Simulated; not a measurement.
# Cu4Te6Hf2, a composed functional: a self-consistent calculation at fixed positions

Program: an electronic-structure code (development build), plane waves with its own PAW datasets. The cell matches entry 1540222 of the Crystallography Open Database, at 0.995 times its volume per atom.

## Input

Lengths are in Å, energies in eV and positions fractional. Keys for the starting density, mixing and convergence are left out.

```yaml
crystal:
  lattice:
    - [0.0, 4.047502, 0.0]
    - [10.077822, -2.023751, 0.0]
    - [0.897968, 0.0, -7.148255]
  atoms:
    - { symbol: Cu, position: [0.95292, 0.90584, 0.15249] }
    - { symbol: Cu, position: [0.04708, 0.09416, 0.84751] }
    - { symbol: Te, position: [0.41779, 0.83558, 0.36739] }
    - { symbol: Te, position: [0.58221, 0.16442, 0.63261] }
    - { symbol: Te, position: [0.24833, 0.49666, 0.78522] }
    - { symbol: Te, position: [0.75167, 0.50334, 0.21478] }
    - { symbol: Cu, position: [0.28786, 0.57572, 0.42929] }
    - { symbol: Cu, position: [0.71214, 0.42428, 0.57071] }
    - { symbol: Te, position: [0.91672, 0.83344, 0.82037] }
    - { symbol: Te, position: [0.08328, 0.16656, 0.17963] }
    - { symbol: Hf, position: [0.35375, 0.7075, 0.05456] }
    - { symbol: Hf, position: [0.64625, 0.2925, 0.94544] }
kpoints:
  mp_grid: { grid: [5, 2, 3], shift: [0.0, 0.5, 0.0] }
magnetization:
  spin_polarized: false
scf:
  occupations: { method: fermi_dirac }
  lower_state_search: "off"
hamiltonian:
  pseudopotentials: { kind: paw }
  xc: { exchange: slater, correlation: vwn5 }
basis:
  ecutwfc: 420
```

## Result

- Free energy: -98151.4256 eV per cell, -8179.2855 eV per atom (its zero depends on the PAW datasets)
- Energy extrapolated to zero smearing: -98151.4035 eV per cell
- Valence electrons: 224
- k-points at the start of the run: 15
- Spin: not polarised

Electrons near each atom are the smooth valence density's integral over a sphere (radii in Å: Cu 1.40, Te 1.40, Hf 1.40). The spheres may overlap, only waves up to 11 Å⁻¹ are summed, and the values aren't ionic charges.

| Atom | Electrons |
|---|---|
| Cu 1 | 18.66 |
| Cu 2 | 18.66 |
| Te 3 | 14.26 |
| Te 4 | 14.26 |
| Te 5 | 14.25 |
| Te 6 | 14.25 |
| Cu 7 | 18.62 |
| Cu 8 | 18.62 |
| Te 9 | 14.26 |
| Te 10 | 14.26 |
| Hf 11 | 23.95 |
| Hf 12 | 23.95 |

Long-wave Fourier components of the smooth valence density, as the integral over the cell of the density times exp(-iG·r), in electrons:

| h k l | d, Å | Re | Im |
|---|---|---|---|
| 0 1 0 | 9.999 | -14.8 | 0.00 |
| 0 0 1 | 7.148 | 32.3 | 0.00 |
| 0 1 1 | 6.192 | 58.8 | 0.00 |
| 0 1 -1 | 5.500 | -10.0 | 0.00 |
| 0 2 0 | 5.000 | -4.60 | 0.00 |
| 0 2 1 | 4.360 | -34.2 | 0.00 |
| 1 0 0 | 3.967 | -1.07 | 0.00 |
| 1 -1 0 | 3.967 | -1.07 | 0.00 |
| 0 2 -1 | 3.876 | -37.2 | 0.00 |
| 0 0 2 | 3.574 | 3.57 | 0.00 |
| 0 1 2 | 3.507 | -26.1 | 0.00 |
| 1 0 1 | 3.506 | 9.90 | 0.00 |
| 1 -1 -1 | 3.506 | 9.90 | 0.00 |
| 1 1 0 | 3.460 | 73.6 | 0.00 |

This state isn't known to be the ground state.
